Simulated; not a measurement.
# NiAu2I6, PBE: a self-consistent calculation at fixed positions

Program: an electronic-structure code (development build), plane waves with its own PAW datasets. The cell is a known structure type with other elements put in, at an estimated volume. It was generated, and needn't be a real material.

## Input

Lengths are in Å, energies in eV and positions fractional. Keys for the starting density, mixing and convergence are left out.

```yaml
crystal:
  lattice:
    - [0.0, 5.381659, 5.381659]
    - [5.381659, 0.0, 5.381659]
    - [5.381659, 5.381659, 0.0]
  atoms:
    - { symbol: Ni, position: [0.0, 0.0, 0.0] }
    - { symbol: Au, position: [0.25, 0.25, 0.25] }
    - { symbol: Au, position: [0.75, 0.75, 0.75] }
    - { symbol: I, position: [0.76201, 0.23799, 0.23799] }
    - { symbol: I, position: [0.23799, 0.76201, 0.23799] }
    - { symbol: I, position: [0.23799, 0.76201, 0.76201] }
    - { symbol: I, position: [0.76201, 0.23799, 0.76201] }
    - { symbol: I, position: [0.23799, 0.23799, 0.76201] }
    - { symbol: I, position: [0.76201, 0.76201, 0.23799] }
kpoints:
  mp_grid: { grid: [3, 3, 3], shift: [0.0, 0.0, 0.0] }
magnetization:
  spin_polarized: false
scf:
  occupations: { method: fermi_dirac }
  lower_state_search: "off"
hamiltonian:
  pseudopotentials: { kind: paw }
  xc: pbe
basis:
  ecutwfc: 420
```

## Result

- Free energy: -77211.6624 eV per cell, -8579.0736 eV per atom (its zero depends on the PAW datasets)
- Energy extrapolated to zero smearing: -77211.5356 eV per cell
- Valence electrons: 158
- k-points at the start of the run: 4
- Spin: not polarised

Electrons near each atom are the smooth valence density's integral over a sphere (radii in Å: Ni 1.38, Au 1.40, I 1.40). The spheres may overlap, only waves up to 11 Å⁻¹ are summed, and the values aren't ionic charges.

| Atom | Electrons |
|---|---|
| Ni 1 | 17.76 |
| Au 2 | 17.45 |
| Au 3 | 17.45 |
| I 4 | 15.00 |
| I 5 | 15.00 |
| I 6 | 15.00 |
| I 7 | 15.00 |
| I 8 | 15.00 |
| I 9 | 15.00 |

Long-wave Fourier components of the smooth valence density, as its integral over the cell times exp(-iG·r), in electrons:

| h k l | d, Å | Re | Im |
|---|---|---|---|
| 0 0 1 | 6.214 | 23.4 | 0.00 |
| 0 1 0 | 6.214 | 23.4 | 0.00 |
| 1 0 0 | 6.214 | 23.4 | 0.00 |
| 1 1 1 | 6.214 | 23.4 | 0.00 |
| 0 1 1 | 5.382 | 12.4 | 0.00 |
| 1 0 1 | 5.382 | 12.4 | 0.00 |
| 1 1 0 | 5.382 | 12.4 | 0.00 |
| 0 1 -1 | 3.805 | 19.0 | 0.00 |
| 1 0 -1 | 3.805 | 19.0 | 0.00 |
| 1 1 2 | 3.805 | 19.0 | 0.00 |
| 1 2 1 | 3.805 | 19.0 | 0.00 |
| 1 -1 0 | 3.805 | 19.0 | 0.00 |
| 2 1 1 | 3.805 | 19.0 | 0.00 |
| 0 1 2 | 3.245 | 12.5 | 0.00 |

This state isn't known to be the ground state.
